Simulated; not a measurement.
# Pd2PbLu, a composed functional: a self-consistent calculation at fixed positions

Program: an electronic-structure code (development build), plane waves with its own PAW datasets. The cell is a known structure type with other elements put in, then strained and with its atoms displaced. It was generated, and needn't be a real material.

## Input

Lengths are in Å, energies in eV and positions fractional. Keys for the starting density, mixing and convergence are left out.

```yaml
crystal:
  lattice:
    - [-0.008927, 3.347711, 3.370774]
    - [3.389894, 0.013429, 3.348417]
    - [3.407377, 3.342838, -0.004054]
  atoms:
    - { symbol: Pd, position: [0.247935, 0.243153, 0.26843] }
    - { symbol: Pd, position: [0.7048, 0.757446, 0.771309] }
    - { symbol: Pb, position: [0.992852, 0.997743, 0.017549] }
    - { symbol: Lu, position: [0.539242, 0.484214, 0.480385] }
kpoints:
  mp_grid: { grid: [5, 5, 5], shift: [0.5, 0.0, 0.5] }
magnetization:
  spin_polarized: false
scf:
  occupations: { method: fermi_dirac, width: 0.1164 }
  lower_state_search: "off"
hamiltonian:
  pseudopotentials: { kind: paw }
  xc: { exchange: b88, correlation: none }
basis:
  ecutwfc: 420
```

## Result

- Free energy: -40312.8325 eV per cell, -10078.2081 eV per atom (its zero depends on the PAW datasets)
- Energy extrapolated to zero smearing: -40312.7924 eV per cell
- Valence electrons: 75
- k-points at the start of the run: 63
- Spin: not polarised

Electrons near each atom are the smooth valence density's integral over a sphere (radii in Å: Pd 1.40, Pb 1.40, Lu 1.40). The spheres may overlap, only waves up to 11 Å⁻¹ are summed, and the values aren't ionic charges.

| Atom | Electrons |
|---|---|
| Pd 1 | 17.39 |
| Pd 2 | 17.40 |
| Pb 3 | 12.22 |
| Lu 4 | 23.00 |

Long-wave Fourier components of the smooth valence density, as its integral over the cell times exp(-iG·r), in electrons:

| h k l | d, Å | Re | Im |
|---|---|---|---|
| 1 0 0 | 3.902 | -13.2 | 4.66 |
| 0 0 1 | 3.894 | -9.79 | -3.48 |
| 1 1 1 | 3.889 | -7.88 | 0.05 |
| 0 1 0 | 3.868 | -8.78 | -1.81 |
| 0 1 1 | 3.403 | 0.99 | 6.52 |
| 1 1 0 | 3.361 | 1.40 | -5.92 |
| 1 0 1 | 3.338 | 1.29 | -3.39 |
| 1 0 -1 | 2.401 | 37.3 | 0.60 |
| 1 1 2 | 2.386 | 38.7 | -1.38 |
| 1 2 1 | 2.382 | 38.9 | 1.26 |
| 1 -1 0 | 2.380 | 37.5 | -2.03 |
| 2 1 1 | 2.375 | 37.6 | -0.85 |
| 0 1 -1 | 2.362 | 38.4 | 2.61 |
| 0 1 2 | 2.051 | -8.71 | -5.04 |

This state isn't known to be the ground state.
